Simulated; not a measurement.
# Dy4Ru2As2O2Br6, a composed functional: a self-consistent calculation at fixed positions

Program: an electronic-structure code (development build), plane waves with its own PAW datasets. The cell is a stack of two films. It was generated, and needn't be a real material.

## Input

Lengths are in Å, energies in eV and positions fractional. Keys for the starting density, mixing and convergence are left out.

```yaml
crystal:
  lattice:
    - [4.116023, 0.075405, 0.055143]
    - [-0.142775, -7.73448, 0.038351]
    - [0.151109, -0.055504, 11.181809]
  atoms:
    - { symbol: Dy, position: [0.012782, 0.015725, 0.083615] }
    - { symbol: Dy, position: [0.58812, 0.734653, 0.267509] }
    - { symbol: Ru, position: [0.564776, 0.356938, 0.089792] }
    - { symbol: Ru, position: [0.059519, 0.365179, 0.26014] }
    - { symbol: As, position: [0.025487, 0.559791, 0.068227] }
    - { symbol: As, position: [0.535234, 0.207127, 0.253647] }
    - { symbol: O, position: [0.582117, 0.848758, 0.094279] }
    - { symbol: O, position: [0.060172, 0.854102, 0.26309] }
    - { symbol: Dy, position: [0.670358, 0.843766, 0.881208] }
    - { symbol: Dy, position: [0.175451, 0.852594, 0.50745] }
    - { symbol: Br, position: [0.683542, 0.468496, 0.925443] }
    - { symbol: Br, position: [0.191594, 0.733565, 0.732202] }
    - { symbol: Br, position: [0.655, 0.592586, 0.521681] }
    - { symbol: Br, position: [0.188788, 0.245872, 0.4511] }
    - { symbol: Br, position: [0.667642, 0.012706, 0.64139] }
    - { symbol: Br, position: [0.158289, 0.144697, 0.859675] }
kpoints:
  mp_grid: { grid: [5, 3, 2], shift: [0.5, 0.5, 0.5] }
magnetization:
  spin_polarized: false
scf:
  occupations: { method: gaussian, width: 0.1927 }
  lower_state_search: standard
hamiltonian:
  pseudopotentials: { kind: paw }
  xc: { exchange: r2scan, correlation: pbesol }
basis:
  ecutwfc: 500
```

## Result

- Free energy: -81984.6937 eV per cell, -5124.0434 eV per atom (its zero depends on the PAW datasets)
- Energy extrapolated to zero smearing: -81984.2376 eV per cell
- Valence electrons: 196
- k-points at the start of the run: 15
- Spin: not polarised

Electrons near each atom are the smooth valence density's integral over a sphere (radii in Å: Dy 1.40, Ru 1.40, As 1.40, O 0.95, Br 1.40). The spheres may overlap, only waves up to 11 Å⁻¹ are summed, and the values aren't ionic charges.

| Atom | Electrons |
|---|---|
| Dy 1 | 17.93 |
| Dy 2 | 17.99 |
| Ru 3 | 15.92 |
| Ru 4 | 15.33 |
| As 5 | 14.32 |
| As 6 | 14.72 |
| O 7 | 5.77 |
| O 8 | 5.71 |
| Dy 9 | 17.87 |
| Dy 10 | 17.85 |
| Br 11 | 6.88 |
| Br 12 | 6.34 |
| Br 13 | 6.19 |
| Br 14 | 6.28 |
| Br 15 | 6.26 |
| Br 16 | 6.19 |

Long-wave Fourier components of the smooth valence density, as its integral over the cell times exp(-iG·r), in electrons:

| h k l | d, Å | Re | Im |
|---|---|---|---|
| 0 0 1 | 11.178 | 31.0 | -49.4 |
| 0 1 0 | 7.730 | 14.5 | 21.1 |
| 0 1 1 | 6.390 | -23.7 | 4.84 |
| 0 1 -1 | 6.327 | 12.3 | -22.6 |
| 0 0 2 | 5.589 | -0.37 | -15.4 |
| 0 1 2 | 4.552 | -4.60 | 11.3 |
| 0 1 -2 | 4.506 | 12.3 | 6.93 |
| 1 0 0 | 4.113 | 1.66 | 7.94 |
| 1 0 1 | 3.894 | -0.18 | 24.8 |
| 0 2 0 | 3.865 | -18.1 | 32.9 |
| 1 0 -1 | 3.826 | 1.96 | 24.9 |
| 0 0 3 | 3.726 | -17.9 | 15.2 |
| 1 -1 0 | 3.688 | 12.9 | -3.01 |
| 0 2 1 | 3.665 | 26.5 | 18.0 |

This state isn't known to be the ground state.
